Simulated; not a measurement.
# N8Er2Cr2, PBE: a self-consistent calculation at fixed positions

Program: an electronic-structure code (development build), plane waves with its own PAW datasets. The cell is a known structure type with other elements put in, then strained and with its atoms displaced. It was generated, and needn't be a real material.

## Input

Lengths are in Å, energies in eV and positions fractional. Keys for the starting density, mixing and convergence are left out.

```yaml
crystal:
  lattice:
    - [-3.470447, 3.565252, 3.046462]
    - [3.40037, -3.622245, 3.031561]
    - [3.586615, 3.738413, -3.111369]
  atoms:
    - { symbol: "N", position: [0.630484, 0.19588, 0.424787] }
    - { symbol: "N", position: [0.18874, 0.258124, 0.558813] }
    - { symbol: "N", position: [0.275359, 0.206386, 0.080913] }
    - { symbol: "N", position: [0.189547, 0.630233, 0.92211] }
    - { symbol: "N", position: [0.36964, 0.794929, 0.555152] }
    - { symbol: "N", position: [0.795918, 0.355434, 0.061321] }
    - { symbol: "N", position: [0.733789, 0.810694, 0.934886] }
    - { symbol: "N", position: [0.807317, 0.727349, 0.43542] }
    - { symbol: Er, position: [0.895533, 0.135847, 0.743582] }
    - { symbol: Er, position: [0.129557, 0.885158, 0.237199] }
    - { symbol: Cr, position: [0.610624, 0.372002, 0.249766] }
    - { symbol: Cr, position: [0.380769, 0.618481, 0.743751] }
kpoints:
  mp_grid: { grid: [4, 4, 4], shift: [0.5, 0.5, 0.0] }
magnetization:
  spin_polarized: false
scf:
  occupations: { method: fermi_dirac }
  lower_state_search: "off"
hamiltonian:
  pseudopotentials: { kind: paw }
  xc: pbe
basis:
  ecutwfc: 420
```

## Result

- Free energy: -33996.5345 eV per cell, -2833.0445 eV per atom (its zero depends on the PAW datasets)
- Energy extrapolated to zero smearing: -33996.1142 eV per cell
- Valence electrons: 112
- k-points at the start of the run: 32
- Spin: not polarised

Electrons near each atom are the smooth valence density's integral over a sphere (radii in Å: N 1.02, Er 1.40, Cr 1.40). The spheres may overlap, only waves up to 11 Å⁻¹ are summed, and the values aren't ionic charges.

| Atom | Electrons |
|---|---|
| N 1 | 4.79 |
| N 2 | 4.95 |
| N 3 | 5.04 |
| N 4 | 4.80 |
| N 5 | 4.66 |
| N 6 | 4.69 |
| N 7 | 4.83 |
| N 8 | 4.92 |
| Er 9 | 20.25 |
| Er 10 | 20.26 |
| Cr 11 | 16.56 |
| Cr 12 | 16.09 |

Long-wave Fourier components of the smooth valence density, as its integral over the cell times exp(-iG·r), in electrons:

| h k l | d, Å | Re | Im |
|---|---|---|---|
| 0 0 1 | 5.129 | -0.07 | -0.61 |
| 1 -1 0 | 4.967 | 3.10 | 0.13 |
| 0 1 -1 | 4.711 | -6.19 | 3.24 |
| 1 0 -1 | 4.636 | 8.31 | -3.64 |
| 1 0 0 | 4.630 | 8.24 | -2.38 |
| 0 1 0 | 4.534 | 7.75 | -2.53 |
| 1 -1 1 | 3.650 | -58.5 | -2.14 |
| 1 -1 -1 | 3.491 | 56.6 | -2.38 |
| 1 1 -1 | 3.038 | -2.08 | 0.95 |
| 0 1 -2 | 2.918 | 0.41 | 4.34 |
| 1 0 -2 | 2.858 | 2.03 | 4.09 |
| 1 0 1 | 2.854 | 0.61 | 2.00 |
| 1 -2 1 | 2.832 | 0.47 | -2.43 |
| 2 -1 0 | 2.820 | 0.57 | 1.66 |

This state isn't known to be the ground state.
